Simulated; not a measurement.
# Ba3In2C6, a composed functional: a self-consistent calculation at fixed positions

Program: an electronic-structure code (development build), plane waves with its own PAW datasets. The cell is a known structure type with other elements put in, at an estimated volume. It was generated, and needn't be a real material.

## Input

Lengths are in Å, energies in eV and positions fractional. Keys for the starting density, mixing and convergence are left out.

```yaml
crystal:
  lattice:
    - [0.0, 4.111418, 0.0]
    - [4.111418, 0.0, 0.0]
    - [2.055709, 2.055709, -10.634769]
  atoms:
    - { symbol: Ba, position: [0.5, 0.5, 0.0] }
    - { symbol: In, position: [0.10234, 0.10234, 0.79532] }
    - { symbol: In, position: [0.89766, 0.89766, 0.20468] }
    - { symbol: C, position: [0.1976, 0.1976, 0.6048] }
    - { symbol: C, position: [0.8024, 0.8024, 0.3952] }
    - { symbol: Ba, position: [0.68335, 0.68335, 0.6333] }
    - { symbol: Ba, position: [0.31665, 0.31665, 0.3667] }
    - { symbol: C, position: [0.0833, 0.5833, 0.8334] }
    - { symbol: C, position: [0.5833, 0.0833, 0.8334] }
    - { symbol: C, position: [0.9167, 0.4167, 0.1666] }
    - { symbol: C, position: [0.4167, 0.9167, 0.1666] }
kpoints:
  mp_grid: { grid: [5, 5, 2], shift: [0.0, 0.0, 0.0] }
magnetization:
  spin_polarized: false
scf:
  occupations: { method: fermi_dirac }
  lower_state_search: "off"
hamiltonian:
  pseudopotentials: { kind: paw }
  xc:
    exchange: { pbe: { weight: 1.0, kappa: 1.104, mu: 0.183 } }
    correlation: { pbe: { weight: 1.0, beta: 0.0573 } }
basis:
  ecutwfc: 420
```

## Result

- Free energy: -30391.7001 eV per cell, -2762.8818 eV per atom (its zero depends on the PAW datasets)
- Energy extrapolated to zero smearing: -30391.5464 eV per cell
- Valence electrons: 80
- k-points at the start of the run: 18
- Spin: not polarised

Electrons near each atom are the smooth valence density's integral over a sphere (radii in Å: Ba 1.40, In 1.40, C 1.06). The spheres may overlap, only waves up to 11 Å⁻¹ are summed, and the values aren't ionic charges.

| Atom | Electrons |
|---|---|
| Ba 1 | 7.59 |
| In 2 | 12.34 |
| In 3 | 12.34 |
| C 4 | 3.50 |
| C 5 | 3.50 |
| Ba 6 | 7.54 |
| Ba 7 | 7.54 |
| C 8 | 3.58 |
| C 9 | 3.58 |
| C 10 | 3.58 |
| C 11 | 3.58 |

Long-wave Fourier components of the smooth valence density, as its integral over the cell times exp(-iG·r), in electrons:

| h k l | d, Å | Re | Im |
|---|---|---|---|
| 0 0 1 | 10.635 | 5.43 | 0.00 |
| 0 0 2 | 5.317 | -17.5 | 0.00 |
| 0 1 0 | 4.037 | 7.01 | 0.00 |
| 0 1 1 | 4.037 | 7.01 | 0.00 |
| 1 0 0 | 4.037 | 7.01 | 0.00 |
| 1 0 1 | 4.037 | 7.01 | 0.00 |
| 0 1 2 | 3.557 | -6.59 | 0.00 |
| 0 1 -1 | 3.557 | -6.59 | 0.00 |
| 1 0 2 | 3.557 | -6.59 | 0.00 |
| 1 0 -1 | 3.557 | -6.59 | 0.00 |
| 0 0 3 | 3.545 | -9.85 | 0.00 |
| 0 1 3 | 2.956 | -19.4 | 0.00 |
| 0 1 -2 | 2.956 | -19.4 | 0.00 |
| 1 0 3 | 2.956 | -19.4 | 0.00 |

This state isn't known to be the ground state.
